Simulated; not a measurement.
# CsHgCl3, PBE: a self-consistent calculation at fixed positions

Program: an electronic-structure code (development build), plane waves with its own PAW datasets. The cell is strained, with displaced atoms. It was generated, and needn't be a real material.

## Input

Lengths are in Å, energies in eV and positions fractional. Keys for the starting density, mixing and convergence are left out.

```yaml
crystal:
  lattice:
    - [5.287736, 0.001087, -0.015857]
    - [0.001087, 5.300209, 0.001957]
    - [-0.015857, 0.001957, 5.283217]
  atoms:
    - { symbol: Cs, position: [0.007052, 0.996883, 0.023226] }
    - { symbol: Hg, position: [0.498222, 0.512265, 0.516563] }
    - { symbol: Cl, position: [0.023502, 0.535221, 0.515656] }
    - { symbol: Cl, position: [0.542717, 0.004211, 0.474217] }
    - { symbol: Cl, position: [0.516998, 0.481113, 0.994663] }
kpoints:
  mp_grid: { grid: [4, 4, 4], shift: [0.0, 0.0, 0.0] }
magnetization:
  spin_polarized: false
scf:
  occupations: { method: fermi_dirac }
  lower_state_search: "off"
hamiltonian:
  pseudopotentials: { kind: paw }
  xc: pbe
basis:
  ecutwfc: 420
```

## Result

- Free energy: -22728.4792 eV per cell, -4545.6958 eV per atom (its zero depends on the PAW datasets)
- Energy extrapolated to zero smearing: -22728.4740 eV per cell
- Valence electrons: 50
- k-points at the start of the run: 36
- Spin: not polarised

Electrons near each atom are the smooth valence density's integral over a sphere (radii in Å: Cs 1.40, Hg 1.40, Cl 1.28). The spheres may overlap, only waves up to 11 Å⁻¹ are summed, and the values aren't ionic charges.

| Atom | Electrons |
|---|---|
| Cs 1 | 6.68 |
| Hg 2 | 18.46 |
| Cl 3 | 6.21 |
| Cl 4 | 6.20 |
| Cl 5 | 6.21 |

Long-wave Fourier components of the smooth valence density, as its integral over the cell times exp(-iG·r), in electrons:

| h k l | d, Å | Re | Im |
|---|---|---|---|
| 0 1 0 | 5.300 | -16.2 | 1.84 |
| 1 0 0 | 5.288 | -16.2 | 0.82 |
| 0 0 1 | 5.283 | -16.3 | 0.69 |
| 1 0 -1 | 3.749 | 13.7 | 1.08 |
| 1 1 0 | 3.744 | 14.7 | 1.98 |
| 0 1 1 | 3.743 | 13.8 | -5.89 |
| 1 -1 0 | 3.743 | 14.1 | 0.76 |
| 0 1 -1 | 3.740 | 14.2 | 1.02 |
| 1 0 1 | 3.726 | 14.1 | -1.19 |
| 1 -1 -1 | 3.061 | 1.06 | -3.92 |
| 1 1 -1 | 3.060 | 0.79 | -2.77 |
| 1 1 1 | 3.049 | 0.97 | -0.32 |
| 1 -1 1 | 3.047 | 1.11 | -1.51 |
| 0 2 0 | 2.650 | 21.5 | -2.33 |

This state isn't known to be the ground state.
